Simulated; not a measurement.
# C4S8, a composed functional: a self-consistent calculation at fixed positions

Program: an electronic-structure code (development build), plane waves with its own PAW datasets. The cell is strained, with displaced atoms. It was generated, and needn't be a real material.

## Input

Lengths are in Å, energies in eV and positions fractional. Keys for the starting density, mixing and convergence are left out.

```yaml
crystal:
  lattice:
    - [6.372809, 5.400652, -0.097152]
    - [3.156579, -2.666168, -0.017769]
    - [0.093016, 0.049466, -8.803849]
  atoms:
    - { symbol: C, position: [0.995831, 0.003163, 0.496865] }
    - { symbol: C, position: [0.498911, 0.995366, 0.500785] }
    - { symbol: C, position: [0.259749, 0.490902, 0.987941] }
    - { symbol: C, position: [0.754087, 0.462166, 0.004484] }
    - { symbol: S, position: [0.108997, 0.790523, 0.879997] }
    - { symbol: S, position: [0.596488, 0.846155, 0.87239] }
    - { symbol: S, position: [0.145397, 0.712133, 0.365017] }
    - { symbol: S, position: [0.65323, 0.718922, 0.37322] }
    - { symbol: S, position: [0.382089, 0.225928, 0.122479] }
    - { symbol: S, position: [0.897616, 0.170876, 0.141045] }
    - { symbol: S, position: [0.349811, 0.323118, 0.624933] }
    - { symbol: S, position: [0.841394, 0.318332, 0.631532] }
kpoints:
  mp_grid: { grid: [3, 5, 2], shift: [0.5, 0.5, 0.5] }
magnetization:
  spin_polarized: false
scf:
  occupations: { method: fermi_dirac }
  lower_state_search: "off"
hamiltonian:
  pseudopotentials: { kind: paw }
  xc:
    exchange: { pbe: { weight: 1.0, kappa: 0.465, mu: 0.1178 } }
    correlation: pbe
total_charge: 2
basis:
  ecutwfc: 420
```

## Result

- Free energy: -7995.6168 eV per cell, -666.3014 eV per atom (its zero depends on the PAW datasets)
- Energy extrapolated to zero smearing: -7995.4754 eV per cell
- Valence electrons: 62
- k-points at the start of the run: 15
- Spin: not polarised

Electrons near each atom are the smooth valence density's integral over a sphere (radii in Å: C 1.06, S 1.32). The spheres may overlap, only waves up to 11 Å⁻¹ are summed, and the values aren't ionic charges.

| Atom | Electrons |
|---|---|
| C 1 | 3.11 |
| C 2 | 3.17 |
| C 3 | 3.37 |
| C 4 | 3.02 |
| S 5 | 4.93 |
| S 6 | 4.65 |
| S 7 | 4.85 |
| S 8 | 4.87 |
| S 9 | 5.00 |
| S 10 | 4.82 |
| S 11 | 4.80 |
| S 12 | 4.76 |

Long-wave Fourier components of the smooth valence density, as its integral over the cell times exp(-iG·r), in electrons:

| h k l | d, Å | Re | Im |
|---|---|---|---|
| 0 0 1 | 8.802 | 0.15 | -0.33 |
| 1 0 0 | 8.236 | -0.07 | -0.35 |
| 1 0 1 | 6.082 | 0.16 | -2.33 |
| 1 0 -1 | 5.949 | -0.25 | 0.08 |
| 0 0 2 | 4.401 | 10.4 | 0.39 |
| 2 0 0 | 4.118 | -1.45 | 0.60 |
| 0 1 0 | 4.075 | 0.65 | -0.53 |
| 1 1 0 | 3.919 | 0.59 | 1.94 |
| 1 0 2 | 3.918 | -0.41 | -0.59 |
| 1 0 -2 | 3.846 | -1.30 | -0.69 |
| 2 0 1 | 3.762 | -5.15 | 0.10 |
| 0 1 1 | 3.705 | -3.69 | -1.77 |
| 2 0 -1 | 3.699 | -5.28 | 0.27 |
| 0 1 -1 | 3.691 | -4.36 | -0.17 |

This state isn't known to be the ground state.
